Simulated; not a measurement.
# Si2ErAu2, r2SCAN: a self-consistent calculation at fixed positions

Program: an electronic-structure code (development build), plane waves with its own PAW datasets. The cell is a known structure type with other elements put in, then strained and with its atoms displaced. It was generated, and needn't be a real material.

## Input

Lengths are in Å, energies in eV and positions fractional. Keys for the starting density, mixing and convergence are left out.

```yaml
crystal:
  lattice:
    - [0.022276, 4.198298, -0.012971]
    - [4.201067, 0.022276, 0.030696]
    - [2.074527, 2.125983, -5.122486]
  atoms:
    - { symbol: Si, position: [0.403443, 0.36453, 0.220468] }
    - { symbol: Si, position: [0.665997, 0.600813, 0.754866] }
    - { symbol: Er, position: [0.036664, 0.9968, 0.036256], spin: 3.0 }
    - { symbol: Au, position: [0.757547, 0.218254, 0.48318] }
    - { symbol: Au, position: [0.261592, 0.778321, 0.496227] }
kpoints:
  mp_grid: { grid: [5, 5, 4], shift: [0.0, 0.0, 0.5] }
magnetization:
  spin_polarized: true
scf:
  occupations: { method: fermi_dirac }
hamiltonian:
  pseudopotentials: { kind: paw }
  xc: r2scan
basis:
  ecutwfc: 500
```

## Result

- Free energy: -39707.0197 eV per cell, -7941.4039 eV per atom (its zero depends on the PAW datasets)
- Energy extrapolated to zero smearing: -39706.9709 eV per cell
- Valence electrons: 68
- k-points at the start of the run: 50
- Spin: collinear
- Total spin moment of the cell: about 2.8 μB

Electrons near each atom are the smooth valence density's integral over a sphere (radii in Å: Si 1.40, Er 1.40, Au 1.40). The spheres may overlap, only waves up to 11 Å⁻¹ are summed, and the values aren't ionic charges. The spin moments are the program's own, from other spheres that don't overlap.

| Atom | Electrons | Spin moment, μB |
|---|---|---|
| Si 1 | 3.75 | -0.01 |
| Si 2 | 3.67 | 0.00 |
| Er 3 | 19.82 | 2.81 |
| Au 4 | 18.20 | 0.00 |
| Au 5 | 18.22 | 0.00 |

Long-wave Fourier components of the smooth valence density, as its integral over the cell times exp(-iG·r), in electrons:

| h k l | d, Å | Re | Im |
|---|---|---|---|
| 0 0 1 | 5.131 | -13.1 | -6.21 |
| 0 1 0 | 3.908 | 19.1 | 0.07 |
| 1 0 1 | 3.894 | 13.4 | -6.96 |
| 1 0 0 | 3.877 | 13.3 | -3.23 |
| 0 1 1 | 3.868 | 7.05 | -4.45 |
| 1 1 1 | 2.985 | -7.66 | -6.52 |
| 1 -1 0 | 2.954 | -7.07 | -2.60 |
| 0 1 -1 | 2.672 | 10.6 | 3.46 |
| 1 0 2 | 2.660 | 8.88 | -8.56 |
| 1 0 -1 | 2.644 | 13.4 | -0.19 |
| 0 1 2 | 2.634 | 18.0 | -4.58 |
| 1 1 0 | 2.587 | 32.4 | -3.66 |
| 1 -1 1 | 2.576 | 31.6 | -6.09 |
| 1 1 2 | 2.574 | 29.6 | -6.36 |

This state isn't known to be the ground state. An open f shell has many self-consistent states, and a run often ends in a higher one.
